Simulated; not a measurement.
# Cu4Si2O8, PBE +U: a self-consistent calculation at fixed positions

Program: an electronic-structure code (development build), plane waves with its own PAW datasets. The cell is a known structure type with other elements put in, at an estimated volume. It was generated, and needn't be a real material.

## Input

Lengths are in Å, energies in eV and positions fractional. Keys for the starting density, mixing and convergence are left out.

```yaml
crystal:
  lattice:
    - [0.0, 4.11795095, 4.11795095]
    - [4.11795095, 0.0, 4.11795095]
    - [4.11795095, 4.11795095, 0.0]
  atoms:
    - { symbol: Cu, position: [0.5, 0.5, 0.5] }
    - { symbol: Cu, position: [0.0, 0.5, 0.5] }
    - { symbol: Cu, position: [0.5, 0.5, 0.0] }
    - { symbol: Cu, position: [0.5, 0.0, 0.5] }
    - { symbol: Si, position: [0.125, 0.125, 0.125] }
    - { symbol: Si, position: [0.875, 0.875, 0.875] }
    - { symbol: O, position: [0.2435, 0.2435, 0.2435] }
    - { symbol: O, position: [0.2305, 0.7565, 0.7565] }
    - { symbol: O, position: [0.2435, 0.2435, 0.7695] }
    - { symbol: O, position: [0.7565, 0.2305, 0.7565] }
    - { symbol: O, position: [0.7695, 0.2435, 0.2435] }
    - { symbol: O, position: [0.7565, 0.7565, 0.7565] }
    - { symbol: O, position: [0.2435, 0.7695, 0.2435] }
    - { symbol: O, position: [0.7565, 0.7565, 0.2305] }
kpoints:
  mp_grid: { grid: [4, 4, 4], shift: [0.0, 0.0, 0.0] }
magnetization:
  spin_polarized: true
scf:
  occupations: { method: fermi_dirac }
hamiltonian:
  pseudopotentials: { kind: paw }
  xc: pbe
  hubbard: { projectors: atomic, sites: [{ species: Cu, l: d, u_eff: 3.52 }] }
total_charge: 1
basis:
  ecutwfc: 420
```

## Result

- Free energy: -32317.1042 eV per cell, -2308.3646 eV per atom (its zero depends on the PAW datasets)
- Energy extrapolated to zero smearing: -32316.9840 eV per cell
- Valence electrons: 131
- k-points at the start of the run: 8
- Spin: collinear
- Total spin moment of the cell: about 5.0 μB

Electrons near each atom are the smooth valence density's integral over a sphere (radii in Å: Cu 1.40, Si 1.40, O 0.95). The spheres may overlap, only waves up to 11 Å⁻¹ are summed, and the values aren't ionic charges. The spin moments are the program's own, from other spheres that don't overlap.

| Atom | Electrons | Spin moment, μB |
|---|---|---|
| Cu 1 | 18.54 | 0.66 |
| Cu 2 | 18.54 | 0.66 |
| Cu 3 | 18.54 | 0.66 |
| Cu 4 | 18.54 | 0.66 |
| Si 5 | 6.13 | 0.00 |
| Si 6 | 6.13 | 0.00 |
| O 7 | 5.70 | 0.25 |
| O 8 | 5.70 | 0.25 |
| O 9 | 5.70 | 0.25 |
| O 10 | 5.70 | 0.25 |
| O 11 | 5.70 | 0.25 |
| O 12 | 5.70 | 0.25 |
| O 13 | 5.70 | 0.25 |
| O 14 | 5.70 | 0.25 |

Long-wave Fourier components of the smooth valence density, as its integral over the cell times exp(-iG·r), in electrons:

| h k l | d, Å | Re | Im |
|---|---|---|---|
| 0 0 1 | 4.755 | -27.7 | 0.00 |
| 0 1 0 | 4.755 | -27.7 | 0.00 |
| 1 0 0 | 4.755 | -27.7 | 0.00 |
| 1 1 1 | 4.755 | 27.7 | 0.00 |
| 0 1 -1 | 2.912 | 1.78 | 0.00 |
| 1 0 -1 | 2.912 | 1.78 | 0.00 |
| 1 1 2 | 2.912 | -1.78 | 0.00 |
| 1 2 1 | 2.912 | -1.78 | 0.00 |
| 1 -1 0 | 2.912 | 1.78 | 0.00 |
| 2 1 1 | 2.912 | -1.78 | 0.00 |
| 0 1 2 | 2.483 | -27.6 | 0.00 |
| 0 2 1 | 2.483 | -27.6 | 0.00 |
| 1 0 2 | 2.483 | -27.6 | 0.00 |
| 1 1 -1 | 2.483 | 27.6 | 0.00 |

This state isn't known to be the ground state.
